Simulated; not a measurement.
# Pd8Ta2B2, PBE: a self-consistent calculation at fixed positions

Program: an electronic-structure code (development build), plane waves with its own PAW datasets. The cell is disordered. It was generated, and needn't be a real material.

## Input

Lengths are in Å, energies in eV and positions fractional. Keys for the starting density, mixing and convergence are left out.

```yaml
crystal:
  lattice:
    - [5.136143, -0.371907, -1.316259]
    - [-0.347122, 6.139636, 0.038672]
    - [-1.003249, -0.034865, 5.316466]
  atoms:
    - { symbol: Pd, position: [0.143096, 0.49406, 0.620241] }
    - { symbol: Pd, position: [0.335223, 0.951964, 0.51026] }
    - { symbol: Pd, position: [0.963535, 0.132834, 0.438736] }
    - { symbol: Pd, position: [0.578348, 0.664704, 0.652959] }
    - { symbol: Pd, position: [0.596418, 0.228093, 0.036389] }
    - { symbol: Pd, position: [0.656086, 0.386413, 0.433708] }
    - { symbol: Pd, position: [0.798903, 0.127473, 0.775575] }
    - { symbol: Pd, position: [0.204105, 0.375477, 0.060244] }
    - { symbol: Ta, position: [0.088429, 0.831376, 0.815467] }
    - { symbol: Ta, position: [0.864079, 0.623393, 0.150238] }
    - { symbol: B, position: [0.422247, 0.295532, 0.640543] }
    - { symbol: B, position: [0.327266, 0.06414, 0.161031] }
kpoints:
  mp_grid: { grid: [4, 3, 4], shift: [0.5, 0.5, 0.0] }
magnetization:
  spin_polarized: false
scf:
  occupations: { method: fermi_dirac }
  lower_state_search: "off"
hamiltonian:
  pseudopotentials: { kind: paw }
  xc: pbe
basis:
  ecutwfc: 420
```

## Result

- Free energy: -75944.5931 eV per cell, -6328.7161 eV per atom (its zero depends on the PAW datasets)
- Energy extrapolated to zero smearing: -75944.4812 eV per cell
- Valence electrons: 176
- k-points at the start of the run: 24
- Spin: not polarised

Electrons near each atom are the smooth valence density's integral over a sphere (radii in Å: Pd 1.40, Ta 1.40, B 1.15). The spheres may overlap, only waves up to 11 Å⁻¹ are summed, and the values aren't ionic charges.

| Atom | Electrons |
|---|---|
| Pd 1 | 18.38 |
| Pd 2 | 18.28 |
| Pd 3 | 18.21 |
| Pd 4 | 18.15 |
| Pd 5 | 18.54 |
| Pd 6 | 18.66 |
| Pd 7 | 18.36 |
| Pd 8 | 17.95 |
| Ta 9 | 11.58 |
| Ta 10 | 11.28 |
| B 11 | 3.42 |
| B 12 | 3.25 |

Long-wave Fourier components of the smooth valence density, as its integral over the cell times exp(-iG·r), in electrons:

| h k l | d, Å | Re | Im |
|---|---|---|---|
| 0 1 0 | 6.094 | -9.07 | -29.5 |
| 0 0 1 | 4.899 | -21.9 | 18.7 |
| 1 0 0 | 4.775 | 2.88 | 5.94 |
| 1 0 -1 | 4.506 | 1.36 | 1.35 |
| 1 -1 0 | 4.030 | -9.76 | 1.20 |
| 0 1 -1 | 3.910 | 10.8 | -15.3 |
| 1 -1 -1 | 3.775 | 22.7 | -1.99 |
| 0 1 1 | 3.732 | -19.2 | -3.78 |
| 1 1 0 | 3.535 | 15.9 | 0.74 |
| 1 1 -1 | 3.488 | -11.4 | 27.3 |
| 0 2 0 | 3.047 | 1.33 | -7.22 |
| 1 0 1 | 2.865 | 1.34 | 1.35 |
| 1 -2 0 | 2.741 | -21.5 | -14.0 |
| 1 -1 1 | 2.709 | -17.8 | -8.17 |

This state isn't known to be the ground state.
